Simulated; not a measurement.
# MnIr, PBE: a self-consistent calculation at fixed positions

Program: an electronic-structure code (development build), plane waves with its own PAW datasets. The cell is a known structure type with other elements put in, at an estimated volume. It was generated, and needn't be a real material.

## Input

Lengths are in Å, energies in eV and positions fractional. Keys for the starting density, mixing and convergence are left out.

```yaml
crystal:
  lattice:
    - [2.757373, 0.0, 0.0]
    - [0.0, 2.757373, 0.0]
    - [0.0, 0.0, 3.578636]
  atoms:
    - { symbol: Mn, position: [0.0, 0.0, 0.0] }
    - { symbol: Ir, position: [0.5, 0.5, 0.5] }
kpoints:
  mp_grid: { grid: [6, 6, 5], shift: [0.5, 0.5, 0.0] }
magnetization:
  spin_polarized: false
scf:
  occupations: { method: fermi_dirac }
  lower_state_search: "off"
hamiltonian:
  pseudopotentials: { kind: paw }
  xc: pbe
basis:
  ecutwfc: 420
```

## Result

- Free energy: -15834.2396 eV per cell, -7917.1198 eV per atom (its zero depends on the PAW datasets)
- Energy extrapolated to zero smearing: -15834.1861 eV per cell
- Valence electrons: 32
- k-points at the start of the run: 18
- Spin: not polarised

Electrons near each atom are the smooth valence density's integral over a sphere (radii in Å: Mn 1.40, Ir 1.40). The spheres may overlap, only waves up to 11 Å⁻¹ are summed, and the values aren't ionic charges.

| Atom | Electrons |
|---|---|
| Mn 1 | 14.81 |
| Ir 2 | 16.09 |

Long-wave Fourier components of the smooth valence density, as its integral over the cell times exp(-iG·r), in electrons:

| h k l | d, Å | Re | Im |
|---|---|---|---|
| 0 0 1 | 3.579 | -0.04 | 0.00 |
| 0 1 0 | 2.757 | 0.76 | 0.00 |
| 1 0 0 | 2.757 | 0.76 | 0.00 |
| 0 1 1 | 2.184 | 14.7 | 0.00 |
| 0 1 -1 | 2.184 | 14.7 | 0.00 |
| 1 0 1 | 2.184 | 14.7 | 0.00 |
| 1 0 -1 | 2.184 | 14.7 | 0.00 |
| 1 1 0 | 1.950 | 12.6 | 0.00 |
| 1 -1 0 | 1.950 | 12.6 | 0.00 |
| 0 0 2 | 1.789 | 11.1 | 0.00 |
| 1 1 1 | 1.712 | 2.12 | 0.00 |
| 1 1 -1 | 1.712 | 2.12 | 0.00 |
| 1 -1 1 | 1.712 | 2.12 | 0.00 |
| 1 -1 -1 | 1.712 | 2.12 | 0.00 |

This state isn't known to be the ground state.
